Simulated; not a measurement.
# SeMg, PBE: a self-consistent calculation at fixed positions

Program: an electronic-structure code (development build), plane waves with its own PAW datasets. The system is an isolated atom, molecule or cluster in a periodic box.

## Input

Lengths are in Å, energies in eV and positions fractional. Keys for the starting density, mixing and convergence are left out.

```yaml
crystal:
  lattice:
    - [9.888439, 0.0, 0.0]
    - [0.0, 10.074427, 0.0]
    - [0.0, 0.0, 7.537307]
  atoms:
    - { symbol: Se, position: [0.779474, 0.909212, 0.705922] }
    - { symbol: Mg, position: [0.12592, 0.802969, 0.777455] }
kpoints:
  mp_grid: { grid: [1, 1, 1], shift: [0.0, 0.0, 0.0] }
magnetization:
  spin_polarized: false
scf:
  occupations: { method: fermi_dirac }
  lower_state_search: "off"
hamiltonian:
  pseudopotentials: { kind: paw }
  xc: pbe
basis:
  ecutwfc: 420
```

## Result

- Free energy: -7389.2134 eV per cell, -3694.6067 eV per atom (its zero depends on the PAW datasets)
- Energy extrapolated to zero smearing: -7389.0351 eV per cell
- Valence electrons: 26
- k-points at the start of the run: 1
- Spin: not polarised

Electrons near each atom are the smooth valence density's integral over a sphere (radii in Å: Se 1.40, Mg 1.40). The spheres may overlap, only waves up to 11 Å⁻¹ are summed, and the values aren't ionic charges.

| Atom | Electrons |
|---|---|
| Se 1 | 14.56 |
| Mg 2 | 8.59 |

Long-wave Fourier components of the smooth valence density, as its integral over the cell times exp(-iG·r), in electrons:

| h k l | d, Å | Re | Im |
|---|---|---|---|
| 0 1 0 | 10.074 | 16.1 | 17.2 |
| 1 0 0 | 9.888 | 9.40 | 8.76 |
| 0 0 1 | 7.537 | -2.57 | 23.3 |
| 1 1 0 | 7.057 | 2.46 | 17.7 |
| 1 -1 0 | 7.057 | 6.35 | 2.86 |
| 0 1 1 | 6.035 | -18.4 | 13.7 |
| 0 1 -1 | 6.035 | 12.8 | -15.2 |
| 1 0 1 | 5.995 | -7.28 | 3.66 |
| 1 0 -1 | 5.995 | 7.87 | -13.5 |
| 1 1 1 | 5.152 | -13.2 | -0.40 |
| 1 1 -1 | 5.152 | 18.6 | -5.36 |
| 1 -1 1 | 5.152 | -5.52 | 1.51 |
| 1 -1 -1 | 5.152 | -0.99 | -9.55 |
| 0 2 0 | 5.037 | -0.89 | 17.7 |

This state isn't known to be the ground state.
